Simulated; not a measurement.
# Hg19Pd8, r2SCAN: a self-consistent calculation at fixed positions

Program: an electronic-structure code (development build), plane waves with its own PAW datasets. The cell is a crystal's, with a point defect. It was generated, and needn't be a real material.

## Input

Lengths are in Å, energies in eV and positions fractional. Keys for the starting density, mixing and convergence are left out.

```yaml
crystal:
  lattice:
    - [9.270623, 0.020441, 0.025927]
    - [0.020441, 9.248802, -0.000921]
    - [0.016609, -0.00059, 5.917602]
  atoms:
    - { symbol: Hg, position: [0.023579, 0.241488, 0.015342] }
    - { symbol: Hg, position: [0.054683, 0.24253, 0.455756] }
    - { symbol: Hg, position: [0.7801, 0.056785, 0.014884] }
    - { symbol: Hg, position: [0.789724, 0.03437, 0.488543] }
    - { symbol: Hg, position: [0.946378, 0.780089, 0.008322] }
    - { symbol: Hg, position: [0.950102, 0.77096, 0.464592] }
    - { symbol: Hg, position: [0.228143, 0.955915, 0.020139] }
    - { symbol: Hg, position: [0.233683, 0.954703, 0.560768] }
    - { symbol: Hg, position: [0.563622, 0.286506, 0.994171] }
    - { symbol: Hg, position: [0.526242, 0.323736, 0.553811] }
    - { symbol: Hg, position: [0.286943, 0.48148, 0.976578] }
    - { symbol: Hg, position: [0.275548, 0.474712, 0.503605] }
    - { symbol: Hg, position: [0.49571, 0.723732, 0.95025] }
    - { symbol: Hg, position: [0.461548, 0.701439, 0.542069] }
    - { symbol: Hg, position: [0.748697, 0.560693, 0.473035] }
    - { symbol: Pd, position: [0.21715, 0.701648, 0.239745] }
    - { symbol: Pd, position: [0.220741, 0.725965, 0.707726] }
    - { symbol: Pd, position: [0.26735, 0.199502, 0.235772] }
    - { symbol: Pd, position: [0.310882, 0.205459, 0.745017] }
    - { symbol: Pd, position: [0.796083, 0.293732, 0.267516] }
    - { symbol: Pd, position: [0.771233, 0.272193, 0.769969] }
    - { symbol: Pd, position: [0.712126, 0.795794, 0.228707] }
    - { symbol: Pd, position: [0.728472, 0.80287, 0.711922] }
    - { symbol: Hg, position: [0.007567, 0.489606, 0.006247] }
    - { symbol: Hg, position: [0.001946, 0.492824, 0.502445] }
    - { symbol: Hg, position: [0.508825, 0.014211, 0.976647] }
    - { symbol: Hg, position: [0.511875, 0.992629, 0.530162] }
kpoints:
  mp_grid: { grid: [2, 2, 3], shift: [0.5, 0.5, 0.0] }
magnetization:
  spin_polarized: false
scf:
  occupations: { method: fermi_dirac, width: 0.0102 }
  lower_state_search: "off"
hamiltonian:
  pseudopotentials: { kind: paw }
  xc: r2scan
basis:
  ecutwfc: 500
```

## Result

- Free energy: -318603.3490 eV per cell, -11800.1240 eV per atom (its zero depends on the PAW datasets)
- Energy extrapolated to zero smearing: -318603.3478 eV per cell
- Valence electrons: 524
- k-points at the start of the run: 6
- Spin: not polarised

Electrons near each atom are the smooth valence density's integral over a sphere (radii in Å: Hg 1.40, Pd 1.40). The spheres may overlap, only waves up to 11 Å⁻¹ are summed, and the values aren't ionic charges.

| Atom | Electrons |
|---|---|
| Hg 1 | 19.05 |
| Hg 2 | 19.04 |
| Hg 3 | 18.93 |
| Hg 4 | 18.84 |
| Hg 5 | 18.78 |
| Hg 6 | 18.92 |
| Hg 7 | 18.79 |
| Hg 8 | 18.97 |
| Hg 9 | 18.95 |
| Hg 10 | 18.79 |
| Hg 11 | 18.77 |
| Hg 12 | 18.91 |
| Hg 13 | 18.84 |
| Hg 14 | 18.95 |
| Hg 15 | 18.88 |
| Pd 16 | 17.39 |
| Pd 17 | 17.74 |
| Pd 18 | 17.47 |
| Pd 19 | 17.41 |
| Pd 20 | 17.47 |
| Pd 21 | 17.63 |
| Pd 22 | 17.51 |
| Pd 23 | 17.57 |
| Hg 24 | 18.97 |
| Hg 25 | 19.13 |
| Hg 26 | 18.93 |
| Hg 27 | 18.84 |

Long-wave Fourier components of the smooth valence density, as its integral over the cell times exp(-iG·r), in electrons:

| h k l | d, Å | Re | Im |
|---|---|---|---|
| 1 0 0 | 9.270 | 3.49 | -8.63 |
| 0 1 0 | 9.249 | 9.65 | -0.60 |
| 1 1 0 | 6.562 | -28.9 | 18.5 |
| 1 -1 0 | 6.533 | -36.7 | 25.2 |
| 0 0 1 | 5.918 | -18.1 | 11.1 |
| 1 0 1 | 5.001 | 9.03 | -43.6 |
| 0 1 -1 | 4.985 | 27.2 | -23.4 |
| 0 1 1 | 4.984 | 17.6 | -12.0 |
| 1 0 -1 | 4.975 | -10.4 | 31.2 |
| 2 0 0 | 4.635 | -38.9 | 11.6 |
| 0 2 0 | 4.624 | -56.6 | 11.7 |
| 1 1 1 | 4.403 | 1.03 | 19.5 |
| 1 -1 1 | 4.395 | -8.03 | 2.32 |
| 1 1 -1 | 4.386 | 11.9 | 4.12 |

This state isn't known to be the ground state.
